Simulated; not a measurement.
# S6Cu3LuBa2, a composed functional +U: a self-consistent calculation at fixed positions

Program: an electronic-structure code (development build), plane waves with its own PAW datasets. The cell is a known structure type with other elements put in, at an estimated volume. It was generated, and needn't be a real material.

## Input

Lengths are in Å, energies in eV and positions fractional. Keys for the starting density, mixing and convergence are left out.

```yaml
crystal:
  lattice:
    - [4.28440738, 0.0, 0.0]
    - [0.0, 4.28440738, 0.0]
    - [0.0, 0.0, 13.21171685]
  atoms:
    - { symbol: S, position: [0.0, 0.0, 0.1521] }
    - { symbol: S, position: [0.0, 0.0, 0.8479] }
    - { symbol: Cu, position: [0.0, 0.0, 0.3636] }
    - { symbol: Cu, position: [0.0, 0.0, 0.6364] }
    - { symbol: Lu, position: [0.5, 0.5, 0.5] }
    - { symbol: Ba, position: [0.5, 0.5, 0.1957] }
    - { symbol: Ba, position: [0.5, 0.5, 0.8043] }
    - { symbol: Cu, position: [0.0, 0.0, 0.0] }
    - { symbol: S, position: [0.0, 0.5, 0.3816] }
    - { symbol: S, position: [0.5, 0.0, 0.3816] }
    - { symbol: S, position: [0.0, 0.5, 0.6184] }
    - { symbol: S, position: [0.5, 0.0, 0.6184] }
kpoints:
  mp_grid: { grid: [4, 4, 2], shift: [0.5, 0.5, 0.0] }
magnetization:
  spin_polarized: false
scf:
  occupations: { method: cold, width: 0.1047 }
  lower_state_search: "off"
hamiltonian:
  pseudopotentials: { kind: paw }
  xc: { exchange: r2scan, correlation: pbesol }
  hubbard:
    projectors: all-electron-ortho-atomic
    sites: [{ species: Cu, l: d, u_eff: 5.02 }]
basis:
  ecutwfc: 500
```

## Result

- Free energy: -52076.4758 eV per cell, -4339.7063 eV per atom (its zero depends on the PAW datasets)
- Energy extrapolated to zero smearing: -52076.4729 eV per cell
- Valence electrons: 138
- k-points at the start of the run: 6
- Spin: not polarised

Electrons near each atom are the smooth valence density's integral over a sphere (radii in Å: S 1.32, Cu 1.40, Lu 1.40, Ba 1.40). The spheres may overlap, only waves up to 11 Å⁻¹ are summed, and the values aren't ionic charges.

| Atom | Electrons |
|---|---|
| S 1 | 5.66 |
| S 2 | 5.66 |
| Cu 3 | 19.31 |
| Cu 4 | 19.31 |
| Lu 5 | 23.05 |
| Ba 6 | 7.42 |
| Ba 7 | 7.42 |
| Cu 8 | 19.13 |
| S 9 | 5.75 |
| S 10 | 5.75 |
| S 11 | 5.75 |
| S 12 | 5.75 |

Eigenvalues of the Hubbard occupation matrices (for one spin):

- Cu 3 3d: 0.88 0.98 0.99 0.99 0.99
- Cu 4 3d: 0.88 0.98 0.99 0.99 0.99
- Cu 8 3d: 0.93 0.99 0.99 1.00 1.00

Long-wave Fourier components of the smooth valence density, as its integral over the cell times exp(-iG·r), in electrons:

| h k l | d, Å | Re | Im |
|---|---|---|---|
| 0 0 1 | 13.212 | -34.2 | 0.00 |
| 0 0 2 | 6.606 | 21.6 | 0.00 |
| 0 0 3 | 4.404 | 16.2 | 0.00 |
| 0 1 0 | 4.284 | 26.4 | 0.00 |
| 1 0 0 | 4.284 | 26.4 | 0.00 |
| 0 1 1 | 4.075 | 16.1 | 0.00 |
| 0 1 -1 | 4.075 | 16.1 | 0.00 |
| 1 0 1 | 4.075 | 16.1 | 0.00 |
| 1 0 -1 | 4.075 | 16.1 | 0.00 |
| 0 1 2 | 3.595 | -2.88 | 0.00 |
| 0 1 -2 | 3.595 | -2.88 | 0.00 |
| 1 0 2 | 3.595 | -2.88 | 0.00 |
| 1 0 -2 | 3.595 | -2.88 | 0.00 |
| 0 0 4 | 3.303 | -11.3 | 0.00 |

This state isn't known to be the ground state.
